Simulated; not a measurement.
# Zn6Tl8, a composed functional: a self-consistent calculation at fixed positions

Program: an electronic-structure code (development build), plane waves with its own PAW datasets. The cell is a slab in vacuum. It was generated, and needn't be a real material.

## Input

Lengths are in Å, energies in eV and positions fractional. Keys for the starting density, mixing and convergence are left out.

```yaml
crystal:
  lattice:
    - [6.764269, 0.0, 0.0]
    - [-0.008374, -6.479419, 0.0]
    - [0.0, 0.0, 23.63329774]
  atoms:
    - { symbol: Zn, position: [0.516706, 0.302624, 0.37449901] }
    - { symbol: Zn, position: [0.033298, 0.812877, 0.42559824] }
    - { symbol: Zn, position: [0.471148, 0.960045, 0.47601912] }
    - { symbol: Zn, position: [0.981787, 0.561272, 0.61195715] }
    - { symbol: Tl, position: [0.278665, 0.383327, 0.63060396] }
    - { symbol: Tl, position: [0.755003, 0.115592, 0.47448367] }
    - { symbol: Tl, position: [0.221057, 0.196176, 0.46903666] }
    - { symbol: Tl, position: [0.729959, 0.321203, 0.64033796] }
    - { symbol: Zn, position: [0.533462, 0.448327, 0.54610172] }
    - { symbol: Zn, position: [0.002735, 0.029486, 0.56617703] }
    - { symbol: Tl, position: [0.440538, 0.66543, 0.43571966] }
    - { symbol: Tl, position: [0.962752, 0.463669, 0.35966204] }
    - { symbol: Tl, position: [0.451491, 0.889636, 0.58563457] }
    - { symbol: Tl, position: [0.952718, 0.618645, 0.51984496] }
kpoints:
  mp_grid: { grid: [3, 3, 1], shift: [0.0, 0.0, 0.0] }
magnetization:
  spin_polarized: false
scf:
  occupations: { method: fermi_dirac, width: 0.0388 }
  lower_state_search: "off"
hamiltonian:
  pseudopotentials: { kind: paw }
  xc: { exchange: rpbe, correlation: vwn5 }
efield:
  axis: 3
  dipole_correction: true
  amplitude: 0.077
basis:
  ecutwfc: 420
```

## Result

- Free energy: -112586.3718 eV per cell, -8041.8837 eV per atom (its zero depends on the PAW datasets)
- Energy extrapolated to zero smearing: -112586.3494 eV per cell
- Valence electrons: 176
- k-points at the start of the run: 5
- Spin: not polarised

Electrons near each atom are the smooth valence density's integral over a sphere (radii in Å: Zn 1.40, Tl 1.40). The spheres may overlap, only waves up to 11 Å⁻¹ are summed, and the values aren't ionic charges.

| Atom | Electrons |
|---|---|
| Zn 1 | 10.98 |
| Zn 2 | 11.17 |
| Zn 3 | 12.39 |
| Zn 4 | 11.79 |
| Tl 5 | 11.42 |
| Tl 6 | 11.57 |
| Tl 7 | 11.47 |
| Tl 8 | 11.39 |
| Zn 9 | 11.16 |
| Zn 10 | 11.05 |
| Tl 11 | 11.54 |
| Tl 12 | 11.21 |
| Tl 13 | 11.30 |
| Tl 14 | 11.54 |

Long-wave Fourier components of the smooth valence density, as its integral over the cell times exp(-iG·r), in electrons:

| h k l | d, Å | Re | Im |
|---|---|---|---|
| 0 0 1 | 23.633 | -148 | 8.28 |
| 0 0 2 | 11.817 | 81.5 | -10.7 |
| 0 0 3 | 7.878 | -14.0 | 5.52 |
| 1 0 0 | 6.764 | -0.46 | -1.09 |
| 1 0 1 | 6.503 | 0.83 | 3.75 |
| 1 0 -1 | 6.503 | 2.92 | 0.57 |
| 0 1 0 | 6.479 | -15.6 | -12.6 |
| 0 1 1 | 6.249 | 9.61 | 1.76 |
| 0 1 -1 | 6.249 | 1.76 | 9.81 |
| 0 0 4 | 5.908 | -23.2 | 4.38 |
| 1 0 2 | 5.870 | -2.45 | -8.27 |
| 1 0 -2 | 5.870 | -7.29 | 0.69 |
| 0 1 2 | 5.681 | 11.1 | 15.7 |
| 0 1 -2 | 5.681 | 21.1 | 0.93 |

This state isn't known to be the ground state.
